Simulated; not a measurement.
# Ni8As8Se8, a composed functional: a self-consistent calculation at fixed positions

Program: an electronic-structure code (development build), plane waves with its own PAW datasets. The cell is strained, with displaced atoms. It was generated, and needn't be a real material.

## Input

Lengths are in Å, energies in eV and positions fractional. Keys for the starting density, mixing and convergence are left out.

```yaml
crystal:
  lattice:
    - [11.960104, 0.011241, 0.032349]
    - [0.00562, 5.677683, -0.015045]
    - [0.016175, -0.015045, 5.876309]
  atoms:
    - { symbol: Ni, position: [0.992749, 0.047709, 0.969262], spin: 2.0 }
    - { symbol: Ni, position: [0.505746, 0.0456, 0.994227], spin: 2.0 }
    - { symbol: Ni, position: [0.231205, 0.012319, 0.5055], spin: 2.0 }
    - { symbol: Ni, position: [0.739155, 0.026507, 0.503723], spin: 2.0 }
    - { symbol: Ni, position: [0.241545, 0.585849, 0.96548], spin: 2.0 }
    - { symbol: Ni, position: [0.785864, 0.507743, 0.975418], spin: 2.0 }
    - { symbol: Ni, position: [0.494469, 0.490932, 0.475707], spin: 2.0 }
    - { symbol: Ni, position: [0.00769, 0.459733, 0.498747], spin: 2.0 }
    - { symbol: As, position: [0.332426, 0.665652, 0.616288] }
    - { symbol: As, position: [0.825267, 0.631658, 0.593024] }
    - { symbol: As, position: [0.436246, 0.379464, 0.103958] }
    - { symbol: As, position: [0.956835, 0.429167, 0.09777] }
    - { symbol: As, position: [0.053248, 0.903579, 0.331787] }
    - { symbol: As, position: [0.549282, 0.903427, 0.419988] }
    - { symbol: As, position: [0.165107, 0.127086, 0.857666] }
    - { symbol: As, position: [0.691958, 0.145207, 0.857693] }
    - { symbol: Se, position: [0.213218, 0.356872, 0.410872] }
    - { symbol: Se, position: [0.668485, 0.309764, 0.398663] }
    - { symbol: Se, position: [0.065086, 0.624382, 0.827407] }
    - { symbol: Se, position: [0.564523, 0.631678, 0.843395] }
    - { symbol: Se, position: [0.411903, 0.118627, 0.608189] }
    - { symbol: Se, position: [0.937203, 0.114506, 0.626779] }
    - { symbol: Se, position: [0.331952, 0.859425, 0.142386] }
    - { symbol: Se, position: [0.829587, 0.885432, 0.149266] }
kpoints:
  mp_grid: { grid: [2, 3, 3], shift: [0.0, 0.5, 0.5] }
magnetization:
  spin_polarized: true
scf:
  occupations: { method: fermi_dirac }
hamiltonian:
  pseudopotentials: { kind: paw }
  xc:
    exchange: { pbe: { weight: 1.0, kappa: 0.912, mu: 0.2742 } }
    correlation: pbesol
basis:
  ecutwfc: 420
```

## Result

- Free energy: -130103.3683 eV per cell, -5420.9737 eV per atom (its zero depends on the PAW datasets)
- Energy extrapolated to zero smearing: -130103.1539 eV per cell
- Valence electrons: 392
- k-points at the start of the run: 10
- Spin: collinear, with every site's spin moment under 0.01 μB

Electrons near each atom are the smooth valence density's integral over a sphere (radii in Å: Ni 1.38, As 1.40, Se 1.40). The spheres may overlap, only waves up to 11 Å⁻¹ are summed, and the values aren't ionic charges.

| Atom | Electrons |
|---|---|
| Ni 1 | 18.33 |
| Ni 2 | 17.86 |
| Ni 3 | 18.41 |
| Ni 4 | 18.59 |
| Ni 5 | 17.93 |
| Ni 6 | 17.79 |
| Ni 7 | 18.01 |
| Ni 8 | 17.96 |
| As 9 | 14.17 |
| As 10 | 13.94 |
| As 11 | 14.14 |
| As 12 | 14.32 |
| As 13 | 13.99 |
| As 14 | 14.15 |
| As 15 | 14.05 |
| As 16 | 14.06 |
| Se 17 | 15.31 |
| Se 18 | 15.62 |
| Se 19 | 15.31 |
| Se 20 | 15.02 |
| Se 21 | 15.28 |
| Se 22 | 15.36 |
| Se 23 | 15.18 |
| Se 24 | 15.10 |

Long-wave Fourier components of the smooth valence density, as its integral over the cell times exp(-iG·r), in electrons:

| h k l | d, Å | Re | Im |
|---|---|---|---|
| 1 0 0 | 11.960 | 4.71 | -4.81 |
| 2 0 0 | 5.980 | 13.8 | 9.17 |
| 0 0 1 | 5.876 | -14.3 | 16.3 |
| 0 1 0 | 5.678 | 10.0 | -10.4 |
| 1 0 1 | 5.285 | 11.2 | 9.23 |
| 1 0 -1 | 5.263 | 11.2 | -3.25 |
| 1 1 0 | 5.133 | 7.54 | 2.53 |
| 1 -1 0 | 5.125 | -13.5 | 2.83 |
| 2 0 1 | 4.203 | 20.2 | 5.66 |
| 2 0 -1 | 4.180 | -1.02 | 10.2 |
| 2 1 0 | 4.121 | -22.4 | -15.3 |
| 2 -1 0 | 4.113 | 10.3 | 1.78 |
| 0 1 -1 | 4.094 | -9.40 | 19.4 |
| 0 1 1 | 4.072 | -8.56 | 7.22 |

This state isn't known to be the ground state.
